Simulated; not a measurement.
# F4Mn2, PBE with spin-orbit coupling: a self-consistent calculation at fixed positions

Program: an electronic-structure code (development build), plane waves with its own PAW datasets. The cell matches entry 1530081 of the Crystallography Open Database, at 1.004 times its volume per atom.

## Input

Lengths are in Å, energies in eV and positions fractional. Keys for the starting density, mixing and convergence are left out.

```yaml
crystal:
  lattice:
    - [4.857267, 0.0, 0.0]
    - [0.0, 4.857267, 0.0]
    - [0.0, 0.0, 3.308637]
  atoms:
    - { symbol: F, position: [0.3046, 0.3046, 0.0] }
    - { symbol: F, position: [0.1954, 0.8046, 0.5] }
    - { symbol: F, position: [0.6954, 0.6954, 0.0] }
    - { symbol: F, position: [0.8046, 0.1954, 0.5] }
    - { symbol: Mn, position: [0.0, 0.0, 0.0], spin: 4.5, spin_axis: [0.0, 0.0, 1.0] }
    - { symbol: Mn, position: [0.5, 0.5, 0.5], spin: -4.5, spin_axis: [0.0, 0.0, 1.0] }
kpoints:
  mp_grid: { grid: [4, 4, 5], shift: [0.5, 0.5, 0.0] }
magnetization:
  noncollinear: true
  spin_orbit: true
scf:
  occupations: { method: gaussian, width: 0.0978 }
hamiltonian:
  pseudopotentials: { kind: paw_fr }
  xc: pbe
basis:
  ecutwfc: 420
```

## Result

- Free energy: -11034.3825 eV per cell, -1839.0637 eV per atom (its zero depends on the PAW datasets)
- Energy extrapolated to zero smearing: -11034.3825 eV per cell
- Valence electrons: 58
- k-points at the start of the run: 9
- Spin: spinor wavefunctions
- Total spin moment of the cell: about (0.0, 0.0, 0.0) μB

Electrons near each atom are the smooth valence density's integral over a sphere (radii in Å: F 0.96, Mn 1.40). The spheres may overlap, only waves up to 11 Å⁻¹ are summed, and the values aren't ionic charges. The spin moments are the program's own, under a smooth weight round each atom that overlaps its neighbours', so an atom can show some of a neighbour's spin and they needn't add up to the total.

| Atom | Electrons | Spin moment (x, y, z), μB |
|---|---|---|
| F 1 | 6.73 | 0.00, 0.00, -0.12 |
| F 2 | 6.73 | 0.00, 0.00, 0.12 |
| F 3 | 6.73 | 0.00, 0.00, -0.12 |
| F 4 | 6.73 | 0.00, 0.00, 0.12 |
| Mn 5 | 14.13 | 0.00, 0.00, 4.25 |
| Mn 6 | 14.13 | 0.00, 0.00, -4.25 |

Long-wave Fourier components of the smooth valence density, as its integral over the cell times exp(-iG·r), in electrons:

| h k l | d, Å | Re | Im |
|---|---|---|---|
| 1 1 0 | 3.435 | 24.7 | 0.00 |
| 1 -1 0 | 3.435 | 24.7 | 0.00 |
| 0 1 1 | 2.735 | 12.5 | 0.00 |
| 0 1 -1 | 2.735 | 12.5 | 0.00 |
| 1 0 1 | 2.735 | 12.5 | 0.00 |
| 1 0 -1 | 2.735 | 12.5 | 0.00 |
| 0 2 0 | 2.429 | 3.30 | 0.00 |
| 2 0 0 | 2.429 | 3.30 | 0.00 |
| 1 1 1 | 2.383 | -16.8 | 0.00 |
| 1 1 -1 | 2.383 | -16.8 | 0.00 |
| 1 -1 1 | 2.383 | 16.8 | 0.00 |
| 1 -1 -1 | 2.383 | 16.8 | 0.00 |
| 1 2 0 | 2.172 | 10.4 | 0.00 |
| 1 -2 0 | 2.172 | -10.4 | 0.00 |

This state isn't known to be the ground state.
